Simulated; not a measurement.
# Nb2N2, ωPBEh: a self-consistent calculation at fixed positions

Program: an electronic-structure code (development build), plane waves with its own PAW datasets. The cell is strained, with displaced atoms. It was generated, and needn't be a real material.

## Input

Lengths are in Å, energies in eV and positions fractional. Keys for the starting density, mixing and convergence are left out.

```yaml
crystal:
  lattice:
    - [-2.139134, -0.0163, 2.184407]
    - [2.141026, 0.006964, 2.186298]
    - [0.023264, 4.347813, -0.009336]
  atoms:
    - { symbol: Nb, position: [0.986758, 0.056073, 0.502744], spin: 1.0 }
    - { symbol: Nb, position: [0.493659, 0.55066, 0.994809], spin: 1.0 }
    - { symbol: "N", position: [0.98968, 0.021633, 0.012023], spin: 0.0 }
    - { symbol: "N", position: [0.503184, 0.479782, 0.501816], spin: 0.0 }
kpoints:
  mp_grid: { grid: [4, 4, 3], shift: [0, 0, 0] }
magnetization:
  spin_polarized: true
scf:
  occupations: { method: fermi_dirac, width: 0.0135 }
hamiltonian:
  pseudopotentials: { kind: paw }
  xc: wpbeh
basis:
  ecutwfc: 420
```

## Result

The hybrid ran on the mesh above. Its free energy and density were then corrected to a 6×6×4 mesh, by adding the change that a PBE run showed between the two meshes.

- Free energy: -9877.2268 eV per cell, -2469.3067 eV per atom (its zero depends on the PAW datasets)
- Valence electrons: 36
- k-points at the start of the run: 26
- Spin: collinear
- Total spin moment of the cell: about 0.2 μB

Electrons near each atom are the smooth valence density's integral over a sphere (radii in Å: Nb 1.40, N 1.02). The spheres may overlap, only waves up to 11 Å⁻¹ are summed, and the values aren't ionic charges. The spin moments are the program's own, from other spheres that don't overlap.

| Atom | Electrons | Spin moment, μB |
|---|---|---|
| Nb 1 | 12.03 | 0.05 |
| Nb 2 | 11.90 | 0.05 |
| N 3 | 5.21 | 0.00 |
| N 4 | 5.25 | 0.01 |

Long-wave Fourier components of the smooth valence density, as its integral over the cell times exp(-iG·r), in electrons:

| h k l | d, Å | Re | Im |
|---|---|---|---|
| 0 0 1 | 4.348 | -0.02 | 0.21 |
| 0 1 0 | 3.059 | -0.08 | -1.15 |
| 1 0 0 | 3.057 | -0.03 | 0.60 |
| 1 0 -1 | 2.513 | -5.02 | -0.20 |
| 0 1 1 | 2.507 | -4.49 | 3.25 |
| 0 1 -1 | 2.496 | -4.34 | 3.89 |
| 1 0 1 | 2.488 | -4.90 | -0.88 |
| 1 1 0 | 2.185 | 13.2 | -2.27 |
| 0 0 2 | 2.174 | 13.4 | -0.29 |
| 1 -1 0 | 2.140 | 12.3 | 3.34 |
| 1 1 -1 | 1.956 | -0.05 | -0.42 |
| 1 1 1 | 1.949 | 0.02 | -0.36 |
| 1 -1 -1 | 1.928 | 0.11 | 0.42 |
| 1 -1 1 | 1.912 | 0.04 | 0.46 |

This state isn't known to be the ground state.
